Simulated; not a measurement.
# P2ZrH2O6, PBE: a self-consistent calculation at fixed positions

Program: an electronic-structure code (development build), plane waves with its own PAW datasets. The cell is strained, with displaced atoms. It was generated, and needn't be a real material.

## Input

Lengths are in Å, energies in eV and positions fractional. Keys for the starting density, mixing and convergence are left out.

```yaml
crystal:
  lattice:
    - [5.533348, -0.019887, 0.048988]
    - [-2.783897, 4.819694, 0.014802]
    - [0.050444, 0.046723, 5.728682]
  atoms:
    - { symbol: P, position: [0.308322, 0.643519, 0.316213] }
    - { symbol: P, position: [0.672736, 0.334267, 0.70895] }
    - { symbol: Zr, position: [0.966547, 0.060251, 0.013795] }
    - { symbol: H, position: [0.324394, 0.654717, 0.559425] }
    - { symbol: H, position: [0.662392, 0.313835, 0.432353] }
    - { symbol: O, position: [0.168558, 0.793668, 0.247277] }
    - { symbol: O, position: [0.148914, 0.308629, 0.210819] }
    - { symbol: O, position: [0.684925, 0.853729, 0.216812] }
    - { symbol: O, position: [0.854747, 0.181113, 0.762193] }
    - { symbol: O, position: [0.840663, 0.650181, 0.780101] }
    - { symbol: O, position: [0.372199, 0.209578, 0.810641] }
kpoints:
  mp_grid: { grid: [4, 4, 3], shift: [0.5, 0.0, 0.5] }
magnetization:
  spin_polarized: false
scf:
  occupations: { method: fermi_dirac }
  lower_state_search: "off"
hamiltonian:
  pseudopotentials: { kind: paw }
  xc: pbe
basis:
  ecutwfc: 420
```

## Result

- Free energy: -9134.5181 eV per cell, -830.4107 eV per atom (its zero depends on the PAW datasets)
- Energy extrapolated to zero smearing: -9134.5181 eV per cell
- Valence electrons: 60
- k-points at the start of the run: 24
- Spin: not polarised

Electrons near each atom are the smooth valence density's integral over a sphere (radii in Å: P 1.39, Zr 1.40, H 0.66, O 0.95). The spheres may overlap, only waves up to 11 Å⁻¹ are summed, and the values aren't ionic charges.

| Atom | Electrons |
|---|---|
| P 1 | 7.08 |
| P 2 | 7.73 |
| Zr 3 | 11.65 |
| H 4 | 0.74 |
| H 5 | 0.65 |
| O 6 | 5.90 |
| O 7 | 5.99 |
| O 8 | 5.79 |
| O 9 | 5.92 |
| O 10 | 5.79 |
| O 11 | 5.86 |

Long-wave Fourier components of the smooth valence density, as its integral over the cell times exp(-iG·r), in electrons:

| h k l | d, Å | Re | Im |
|---|---|---|---|
| 0 0 1 | 5.727 | 11.5 | -0.75 |
| 1 -1 0 | 4.811 | 7.23 | 5.17 |
| 0 1 0 | 4.809 | 7.07 | -4.70 |
| 1 0 0 | 4.780 | 11.3 | 2.54 |
| 1 0 1 | 3.713 | -3.72 | -0.27 |
| 0 1 1 | 3.713 | 20.4 | -7.16 |
| 1 -1 1 | 3.697 | 22.1 | 3.41 |
| 1 -1 -1 | 3.671 | -2.75 | 3.40 |
| 0 1 -1 | 3.654 | -3.61 | -1.63 |
| 1 0 -1 | 3.628 | 19.3 | 3.20 |
| 0 0 2 | 2.864 | -19.2 | 0.73 |
| 1 -2 0 | 2.783 | -1.21 | 9.98 |
| 2 -1 0 | 2.766 | -0.86 | 6.94 |
| 1 1 0 | 2.765 | 0.98 | 1.42 |

This state isn't known to be the ground state.
